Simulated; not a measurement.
# Dy2H6O6, PBE: a self-consistent calculation at fixed positions

Program: an electronic-structure code (development build), plane waves with its own PAW datasets. The cell is a slab in vacuum. It was generated, and needn't be a real material.

## Input

Lengths are in Å, energies in eV and positions fractional. Keys for the starting density, mixing and convergence are left out.

```yaml
crystal:
  lattice:
    - [3.585299, 0.0, 0.0]
    - [0.009262, -6.300012, 0.0]
    - [0.0, 0.0, 15.595621]
  atoms:
    - { symbol: Dy, position: [0.26555, 0.309212, 0.236227] }
    - { symbol: Dy, position: [0.788729, 0.314487, 0.006694] }
    - { symbol: H, position: [0.275113, 0.819422, 0.220675] }
    - { symbol: H, position: [0.758031, 0.029311, 0.176979] }
    - { symbol: H, position: [0.286988, 0.021329, 0.081458] }
    - { symbol: H, position: [0.746422, 0.797968, 0.023099] }
    - { symbol: H, position: [0.255653, 0.595498, 0.080408] }
    - { symbol: H, position: [0.771605, 0.594506, 0.180196] }
    - { symbol: O, position: [0.273787, 0.928445, 0.257317] }
    - { symbol: O, position: [0.768761, 0.16737, 0.158051] }
    - { symbol: O, position: [0.255681, 0.053802, 0.018811] }
    - { symbol: O, position: [0.787395, 0.198312, 0.339073] }
    - { symbol: O, position: [0.240318, 0.459278, 0.092354] }
    - { symbol: O, position: [0.778483, 0.58922, 0.231655] }
kpoints:
  mp_grid: { grid: [5, 3, 1], shift: [0.5, 0.5, 0.0] }
magnetization:
  spin_polarized: false
scf:
  occupations: { method: fermi_dirac }
  lower_state_search: "off"
hamiltonian:
  pseudopotentials: { kind: paw }
  xc: pbe
basis:
  ecutwfc: 420
```

## Result

- Free energy: -24700.9237 eV per cell, -1764.3517 eV per atom (its zero depends on the PAW datasets)
- Energy extrapolated to zero smearing: -24700.1028 eV per cell
- Valence electrons: 82
- k-points at the start of the run: 8
- Spin: not polarised

Electrons near each atom are the smooth valence density's integral over a sphere (radii in Å: Dy 1.40, H 0.66, O 0.95). The spheres may overlap, only waves up to 11 Å⁻¹ are summed, and the values aren't ionic charges.

| Atom | Electrons |
|---|---|
| Dy 1 | 17.75 |
| Dy 2 | 17.83 |
| H 3 | 1.27 |
| H 4 | 1.19 |
| H 5 | 0.96 |
| H 6 | 0.49 |
| H 7 | 1.32 |
| H 8 | 1.62 |
| O 9 | 5.72 |
| O 10 | 5.90 |
| O 11 | 5.74 |
| O 12 | 5.28 |
| O 13 | 5.94 |
| O 14 | 5.92 |

Long-wave Fourier components of the smooth valence density, as its integral over the cell times exp(-iG·r), in electrons:

| h k l | d, Å | Re | Im |
|---|---|---|---|
| 0 0 1 | 15.596 | 36.1 | -50.1 |
| 0 0 2 | 7.798 | -8.06 | -15.8 |
| 0 1 0 | 6.300 | -7.27 | -37.9 |
| 0 1 1 | 5.841 | -25.7 | -14.1 |
| 0 1 -1 | 5.841 | 13.3 | -22.4 |
| 0 0 3 | 5.199 | 14.6 | 14.6 |
| 0 1 2 | 4.901 | -4.03 | 2.42 |
| 0 1 -2 | 4.901 | 4.35 | -8.85 |
| 0 1 3 | 4.010 | 5.79 | -13.4 |
| 0 1 -3 | 4.010 | -1.25 | -10.9 |
| 0 0 4 | 3.899 | 33.1 | -2.30 |
| 1 0 0 | 3.585 | 3.88 | -0.26 |
| 1 0 1 | 3.494 | -5.20 | 3.91 |
| 1 0 -1 | 3.494 | 11.3 | 4.87 |

This state isn't known to be the ground state.
